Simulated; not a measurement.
# O4F8, r2SCAN: a self-consistent calculation at fixed positions

Program: an electronic-structure code (development build), plane waves with its own PAW datasets. The cell is a known structure type with other elements put in, at an estimated volume, with no exact symmetry. It was generated, and needn't be a real material.

## Input

Lengths are in Å, energies in eV and positions fractional. Keys for the starting density, mixing and convergence are left out.

```yaml
crystal:
  lattice:
    - [-0.06573285, 5.51525996, 0.11969993]
    - [5.32466349, -0.06573285, -0.01235158]
    - [2.63845145, 2.63767438, -3.73782686]
  atoms:
    - { symbol: O, position: [0.350796, 0.110045, 0.794414] }
    - { symbol: O, position: [0.102079, 0.365786, 0.274243] }
    - { symbol: O, position: [0.653226, 0.887407, 0.209446] }
    - { symbol: O, position: [0.899393, 0.658516, 0.697267] }
    - { symbol: F, position: [0.601259, 0.207029, 0.609977] }
    - { symbol: F, position: [0.225874, 0.282509, 0.120731] }
    - { symbol: F, position: [0.296926, 0.206738, 0.582116] }
    - { symbol: F, position: [0.207029, 0.578253, 0.085045] }
    - { symbol: F, position: [0.3797, 0.809739, 0.387302] }
    - { symbol: F, position: [0.820954, 0.353298, 0.890126] }
    - { symbol: F, position: [0.709932, 0.795154, 0.413847] }
    - { symbol: F, position: [0.798625, 0.703872, 0.880122] }
kpoints:
  mp_grid: { grid: [4, 4, 5], shift: [0.5, 0.0, 0.5] }
magnetization:
  spin_polarized: false
scf:
  occupations: { method: fermi_dirac }
hamiltonian:
  pseudopotentials: { kind: paw }
  xc: r2scan
basis:
  ecutwfc: 500
```

## Result

- Free energy: -8688.5582 eV per cell, -724.0465 eV per atom (its zero depends on the PAW datasets)
- Energy extrapolated to zero smearing: -8688.5582 eV per cell
- Valence electrons: 80
- k-points at the start of the run: 40
- Spin: not polarised

Electrons near each atom are the smooth valence density's integral over a sphere (radii in Å: O 0.95, F 0.96). The spheres may overlap, only waves up to 11 Å⁻¹ are summed, and the values aren't ionic charges.

| Atom | Electrons |
|---|---|
| O 1 | 7.23 |
| O 2 | 8.94 |
| O 3 | 6.92 |
| O 4 | 7.50 |
| F 5 | 7.43 |
| F 6 | 7.84 |
| F 7 | 7.35 |
| F 8 | 8.43 |
| F 9 | 7.08 |
| F 10 | 6.94 |
| F 11 | 7.39 |
| F 12 | 7.93 |

Long-wave Fourier components of the smooth valence density, as its integral over the cell times exp(-iG·r), in electrons:

| h k l | d, Å | Re | Im |
|---|---|---|---|
| 1 0 0 | 4.554 | -3.30 | -1.11 |
| 1 0 1 | 4.365 | 0.16 | -0.20 |
| 0 1 1 | 4.364 | -3.53 | -1.67 |
| 0 1 0 | 4.348 | -3.13 | -1.95 |
| 1 -1 0 | 3.875 | 1.11 | 0.53 |
| 0 0 1 | 3.789 | -0.76 | 0.28 |
| 1 1 1 | 3.783 | 0.38 | 1.97 |
| 1 -1 -1 | 2.757 | -27.6 | 4.24 |
| 2 0 1 | 2.755 | -25.4 | 2.62 |
| 1 1 0 | 2.715 | -27.6 | 1.55 |
| 1 -1 1 | 2.664 | 24.9 | 1.92 |
| 0 2 1 | 2.662 | 27.9 | -3.72 |
| 1 1 2 | 2.641 | 28.3 | 3.71 |
| 2 -1 0 | 2.379 | 7.07 | 0.67 |

This state isn't known to be the ground state.
